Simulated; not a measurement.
# Si8Lu4Pt8, PBE: a self-consistent calculation at fixed positions

Program: an electronic-structure code (development build), plane waves with its own PAW datasets. The cell is disordered. It was generated, and needn't be a real material.

## Input

Lengths are in Å, energies in eV and positions fractional. Keys for the starting density, mixing and convergence are left out.

```yaml
crystal:
  lattice:
    - [7.133808, -2.089546, -1.260043]
    - [0.081075, 6.923267, 0.580073]
    - [0.624164, -0.868924, 6.826758]
  atoms:
    - { symbol: Si, position: [0.881404, 0.280462, 0.845562] }
    - { symbol: Si, position: [0.278046, 0.735799, 0.916236] }
    - { symbol: Si, position: [0.650667, 0.708906, 0.855189] }
    - { symbol: Si, position: [0.76721, 0.932988, 0.109758] }
    - { symbol: Si, position: [0.473425, 0.622532, 0.111891] }
    - { symbol: Si, position: [0.381894, 0.603629, 0.50999] }
    - { symbol: Si, position: [0.912699, 0.820788, 0.368036] }
    - { symbol: Si, position: [0.615156, 0.819279, 0.373123] }
    - { symbol: Lu, position: [0.213475, 0.211319, 0.563343] }
    - { symbol: Lu, position: [0.500259, 0.980896, 0.688726] }
    - { symbol: Lu, position: [0.268337, 0.861523, 0.284901] }
    - { symbol: Lu, position: [0.040193, 0.578608, 0.607422] }
    - { symbol: Pt, position: [0.016026, 0.22616, 0.207978] }
    - { symbol: Pt, position: [0.872861, 0.956886, 0.685928] }
    - { symbol: Pt, position: [0.21393, 0.382907, 0.94185] }
    - { symbol: Pt, position: [0.593934, 0.176005, 0.063341] }
    - { symbol: Pt, position: [0.837615, 0.492492, 0.203447] }
    - { symbol: Pt, position: [0.971593, 0.763393, 0.966025] }
    - { symbol: Pt, position: [0.658153, 0.515647, 0.555646] }
    - { symbol: Pt, position: [0.734668, 0.184413, 0.408274] }
kpoints:
  mp_grid: { grid: [3, 3, 3], shift: [0.0, 0.0, 0.5] }
magnetization:
  spin_polarized: false
scf:
  occupations: { method: gaussian, width: 0.0162 }
  lower_state_search: "off"
hamiltonian:
  pseudopotentials: { kind: paw }
  xc: pbe
basis:
  ecutwfc: 420
```

## Result

- Free energy: -164201.8882 eV per cell, -8210.0944 eV per atom (its zero depends on the PAW datasets)
- Energy extrapolated to zero smearing: -164201.8871 eV per cell
- Valence electrons: 276
- k-points at the start of the run: 14
- Spin: not polarised

Electrons near each atom are the smooth valence density's integral over a sphere (radii in Å: Si 1.40, Lu 1.40, Pt 1.40). The spheres may overlap, only waves up to 11 Å⁻¹ are summed, and the values aren't ionic charges.

| Atom | Electrons |
|---|---|
| Si 1 | 3.42 |
| Si 2 | 3.91 |
| Si 3 | 4.00 |
| Si 4 | 4.24 |
| Si 5 | 3.89 |
| Si 6 | 3.87 |
| Si 7 | 4.02 |
| Si 8 | 4.38 |
| Lu 9 | 23.00 |
| Lu 10 | 23.22 |
| Lu 11 | 23.12 |
| Lu 12 | 23.17 |
| Pt 13 | 17.24 |
| Pt 14 | 17.32 |
| Pt 15 | 17.21 |
| Pt 16 | 17.08 |
| Pt 17 | 17.26 |
| Pt 18 | 17.34 |
| Pt 19 | 17.17 |
| Pt 20 | 17.29 |

Long-wave Fourier components of the smooth valence density, as its integral over the cell times exp(-iG·r), in electrons:

| h k l | d, Å | Re | Im |
|---|---|---|---|
| 1 0 0 | 7.228 | 28.8 | 4.89 |
| 0 0 1 | 6.892 | -29.0 | 3.70 |
| 0 1 0 | 6.661 | 10.7 | -11.9 |
| 1 -1 0 | 5.775 | -33.9 | -9.31 |
| 1 0 -1 | 5.141 | -0.45 | 7.37 |
| 0 1 -1 | 4.931 | 7.76 | -0.32 |
| 1 0 1 | 4.847 | 9.36 | -5.51 |
| 0 1 1 | 4.660 | -15.9 | 7.75 |
| 1 -1 1 | 4.431 | -10.1 | 25.8 |
| 1 -1 -1 | 4.422 | 13.7 | -19.5 |
| 1 1 0 | 4.329 | -28.1 | 2.22 |
| 1 1 -1 | 3.791 | 43.6 | 67.7 |
| 2 -1 0 | 3.634 | 36.2 | -8.08 |
| 2 0 0 | 3.614 | -6.49 | -15.9 |

This state isn't known to be the ground state.
